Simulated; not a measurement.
# Mo4S8Ga, PBE: a self-consistent calculation at fixed positions

Program: an electronic-structure code (development build), plane waves with its own PAW datasets. The cell is a slab in vacuum. It was generated, and needn't be a real material.

## Input

Lengths are in Å, energies in eV and positions fractional. Keys for the starting density, mixing and convergence are left out.

```yaml
crystal:
  lattice:
    - [7.062319, 0.0, 0.0]
    - [3.241287, 5.946807, 0.0]
    - [0.0, 0.0, 21.72363537]
  atoms:
    - { symbol: Mo, position: [0.489343, 0.407431, 0.39742785] }
    - { symbol: Mo, position: [0.586484, 0.603666, 0.50735033] }
    - { symbol: Mo, position: [0.441905, 0.872561, 0.39594871] }
    - { symbol: Mo, position: [0.89428, 0.406544, 0.39127889] }
    - { symbol: S, position: [0.784277, 0.771376, 0.4613104] }
    - { symbol: S, position: [0.992448, 0.901193, 0.59017604] }
    - { symbol: S, position: [0.815823, 0.247284, 0.45598985] }
    - { symbol: S, position: [0.195907, 0.754163, 0.46502586] }
    - { symbol: S, position: [0.460238, 0.475621, 0.60872111] }
    - { symbol: S, position: [0.232765, 0.298057, 0.44810386] }
    - { symbol: S, position: [0.46926, 0.899541, 0.6051286] }
    - { symbol: S, position: [0.932562, 0.382935, 0.60661148] }
    - { symbol: Ga, position: [0.276878, 0.272682, 0.57353518] }
kpoints:
  mp_grid: { grid: [3, 3, 1], shift: [0.0, 0.5, 0.0] }
magnetization:
  spin_polarized: false
scf:
  occupations: { method: fermi_dirac }
  lower_state_search: "off"
hamiltonian:
  pseudopotentials: { kind: paw }
  xc: pbe
efield:
  axis: 3
  dipole_correction: true
basis:
  ecutwfc: 420
```

## Result

- Free energy: -30814.8531 eV per cell, -2370.3733 eV per atom (its zero depends on the PAW datasets)
- Energy extrapolated to zero smearing: -30814.5916 eV per cell
- Valence electrons: 117
- k-points at the start of the run: 5
- Spin: not polarised

Electrons near each atom are the smooth valence density's integral over a sphere (radii in Å: Mo 1.40, S 1.32, Ga 1.40). The spheres may overlap, only waves up to 11 Å⁻¹ are summed, and the values aren't ionic charges.

| Atom | Electrons |
|---|---|
| Mo 1 | 12.43 |
| Mo 2 | 12.40 |
| Mo 3 | 12.22 |
| Mo 4 | 12.85 |
| S 5 | 5.24 |
| S 6 | 4.76 |
| S 7 | 5.86 |
| S 8 | 5.11 |
| S 9 | 5.04 |
| S 10 | 5.30 |
| S 11 | 5.07 |
| S 12 | 5.02 |
| Ga 13 | 11.99 |

Long-wave Fourier components of the smooth valence density, as the integral over the cell of the density times exp(-iG·r), in electrons:

| h k l | d, Å | Re | Im |
|---|---|---|---|
| 0 0 1 | 21.724 | -99.6 | -10.9 |
| 0 0 2 | 10.862 | 56.1 | 17.1 |
| 0 0 3 | 7.241 | -6.77 | -16.3 |
| 1 0 0 | 6.201 | -20.8 | -2.99 |
| 1 0 1 | 5.963 | 23.8 | 7.26 |
| 1 0 -1 | 5.963 | 11.5 | -2.38 |
| 0 1 0 | 5.947 | -23.5 | -6.79 |
| 1 1 0 | 5.941 | -2.62 | -23.2 |
| 0 1 1 | 5.736 | 20.7 | 10.1 |
| 0 1 -1 | 5.736 | 19.5 | -0.86 |
| 1 1 1 | 5.731 | -5.68 | 16.0 |
| 1 1 -1 | 5.731 | 9.83 | 22.5 |
| 0 0 4 | 5.431 | -28.3 | 10.1 |
| 1 0 2 | 5.385 | -20.0 | -7.89 |

This state isn't known to be the ground state.
